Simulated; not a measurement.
# O8Os4, a composed functional: a self-consistent calculation at fixed positions

Program: an electronic-structure code (development build), plane waves with its own PAW datasets. The cell is a slab in vacuum. It was generated, and needn't be a real material.

## Input

Lengths are in Å, energies in eV and positions fractional. Keys for the starting density, mixing and convergence are left out.

```yaml
crystal:
  lattice:
    - [4.59128, 0.0, 0.0]
    - [-0.0692, 5.87374, 0.0]
    - [0.0, 0.0, 21.35047026]
  atoms:
    - { symbol: O, position: [0.319924, 0.953361, 0.47582419] }
    - { symbol: O, position: [0.291131, 0.264584, 0.59806576] }
    - { symbol: O, position: [0.837429, 0.888338, 0.3981177] }
    - { symbol: O, position: [0.753486, 0.186027, 0.51525174] }
    - { symbol: O, position: [0.676382, 0.368246, 0.404933] }
    - { symbol: O, position: [0.637087, 0.700689, 0.52266818] }
    - { symbol: O, position: [0.166242, 0.483223, 0.4712779] }
    - { symbol: O, position: [0.132228, 0.783019, 0.60188231] }
    - { symbol: Os, position: [0.002466, 0.11547, 0.43774333] }
    - { symbol: Os, position: [0.97899, 0.460376, 0.56479874] }
    - { symbol: Os, position: [0.463799, 0.66512, 0.43949788] }
    - { symbol: Os, position: [0.480596, 0.984985, 0.56658493] }
kpoints:
  mp_grid: { grid: [4, 3, 1], shift: [0.5, 0.5, 0.0] }
magnetization:
  spin_polarized: false
scf:
  occupations: { method: methfessel_paxton, width: 0.1088 }
  lower_state_search: "off"
hamiltonian:
  pseudopotentials: { kind: paw }
  xc:
    exchange: { pbe: { weight: 1.0, kappa: 0.553, mu: 0.2684 } }
    correlation: pbe
efield:
  axis: 3
  dipole_correction: true
  amplitude: -0.091
basis:
  ecutwfc: 420
```

## Result

- Free energy: -50297.2239 eV per cell, -4191.4353 eV per atom (its zero depends on the PAW datasets)
- Energy extrapolated to zero smearing: -50297.2256 eV per cell
- Valence electrons: 112
- k-points at the start of the run: 6
- Spin: not polarised

Electrons near each atom are the smooth valence density's integral over a sphere (radii in Å: O 0.95, Os 1.40). The spheres may overlap, only waves up to 11 Å⁻¹ are summed, and the values aren't ionic charges.

| Atom | Electrons |
|---|---|
| O 1 | 5.74 |
| O 2 | 5.58 |
| O 3 | 5.68 |
| O 4 | 5.62 |
| O 5 | 5.45 |
| O 6 | 5.64 |
| O 7 | 5.64 |
| O 8 | 5.45 |
| Os 9 | 15.17 |
| Os 10 | 14.48 |
| Os 11 | 15.01 |
| Os 12 | 14.77 |

Long-wave Fourier components of the smooth valence density, as its integral over the cell times exp(-iG·r), in electrons:

| h k l | d, Å | Re | Im |
|---|---|---|---|
| 0 0 1 | 21.351 | -101 | 0.34 |
| 0 0 2 | 10.675 | 72.0 | -0.20 |
| 0 0 3 | 7.117 | -34.5 | -0.64 |
| 0 1 0 | 5.874 | 4.84 | 1.16 |
| 0 1 1 | 5.663 | -2.97 | -1.91 |
| 0 1 -1 | 5.663 | -5.37 | -0.23 |
| 0 0 4 | 5.338 | -0.46 | 2.04 |
| 0 1 2 | 5.146 | 0.21 | 2.31 |
| 0 1 -2 | 5.146 | 4.68 | -0.53 |
| 1 0 0 | 4.591 | 0.04 | -2.56 |
| 0 1 3 | 4.530 | 2.55 | -2.38 |
| 0 1 -3 | 4.530 | -3.32 | 0.82 |
| 1 0 1 | 4.488 | 7.66 | 2.39 |
| 1 0 -1 | 4.488 | -6.51 | 2.16 |

This state isn't known to be the ground state.
